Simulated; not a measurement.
# KO2Pr, r2SCAN: a self-consistent calculation at fixed positions

Program: an electronic-structure code (development build), plane waves with its own PAW datasets. The cell is a slab in vacuum. It was generated, and needn't be a real material.

## Input

Lengths are in Å, energies in eV and positions fractional. Keys for the starting density, mixing and convergence are left out.

```yaml
crystal:
  lattice:
    - [6.604933, 0.0, 0.0]
    - [-1.058441, 3.605376, 0.0]
    - [0.0, 0.0, 19.42835734]
  atoms:
    - { symbol: K, position: [0.947002, 0.12422, 0.49099868] }
    - { symbol: O, position: [0.664269, 0.610458, 0.52506121] }
    - { symbol: O, position: [0.327426, 0.817221, 0.43750482] }
    - { symbol: Pr, position: [0.451065, 0.003772, 0.56249518] }
kpoints:
  mp_grid: { grid: [3, 5, 1], shift: [0.0, 0.5, 0.0] }
magnetization:
  spin_polarized: true
scf:
  occupations: { method: fermi_dirac }
hamiltonian:
  pseudopotentials: { kind: paw }
  xc: r2scan
efield:
  axis: 3
  dipole_correction: true
basis:
  ecutwfc: 500
```

## Result

- Free energy: -9627.6095 eV per cell, -2406.9024 eV per atom (its zero depends on the PAW datasets)
- Energy extrapolated to zero smearing: -9627.5624 eV per cell
- Valence electrons: 34
- k-points at the start of the run: 8
- Spin: collinear
- Total spin moment of the cell: about 2.0 μB

Electrons near each atom are the smooth valence density's integral over a sphere (radii in Å: K 1.40, O 0.95, Pr 1.40). The spheres may overlap, only waves up to 11 Å⁻¹ are summed, and the values aren't ionic charges. The spin moments are the program's own, from other spheres that don't overlap.

| Atom | Electrons | Spin moment, μB |
|---|---|---|
| K 1 | 7.87 | 0.01 |
| O 2 | 5.58 | -0.11 |
| O 3 | 5.30 | -0.94 |
| Pr 4 | 10.42 | 2.29 |

Long-wave Fourier components of the smooth valence density, as the integral over the cell of the density times exp(-iG·r), in electrons:

| h k l | d, Å | Re | Im |
|---|---|---|---|
| 0 0 1 | 19.428 | -31.9 | 2.88 |
| 0 0 2 | 9.714 | 26.4 | -4.88 |
| 0 0 3 | 6.476 | -18.9 | 5.64 |
| 1 0 0 | 6.338 | -8.45 | -0.78 |
| 1 0 1 | 6.025 | 5.91 | -3.24 |
| 1 0 -1 | 6.025 | 8.82 | 3.54 |
| 1 0 2 | 5.308 | -1.61 | 7.55 |
| 1 0 -2 | 5.308 | -7.23 | -4.55 |
| 0 0 4 | 4.857 | 11.2 | -5.35 |
| 1 0 3 | 4.529 | -3.41 | -11.2 |
| 1 0 -3 | 4.529 | 4.34 | 3.91 |
| 0 0 5 | 3.886 | -4.70 | 4.41 |
| 1 0 4 | 3.855 | 7.98 | 13.4 |
| 1 0 -4 | 3.855 | -0.99 | -2.15 |

This state isn't known to be the ground state. An open f shell has many self-consistent states, and a run often ends in a higher one.
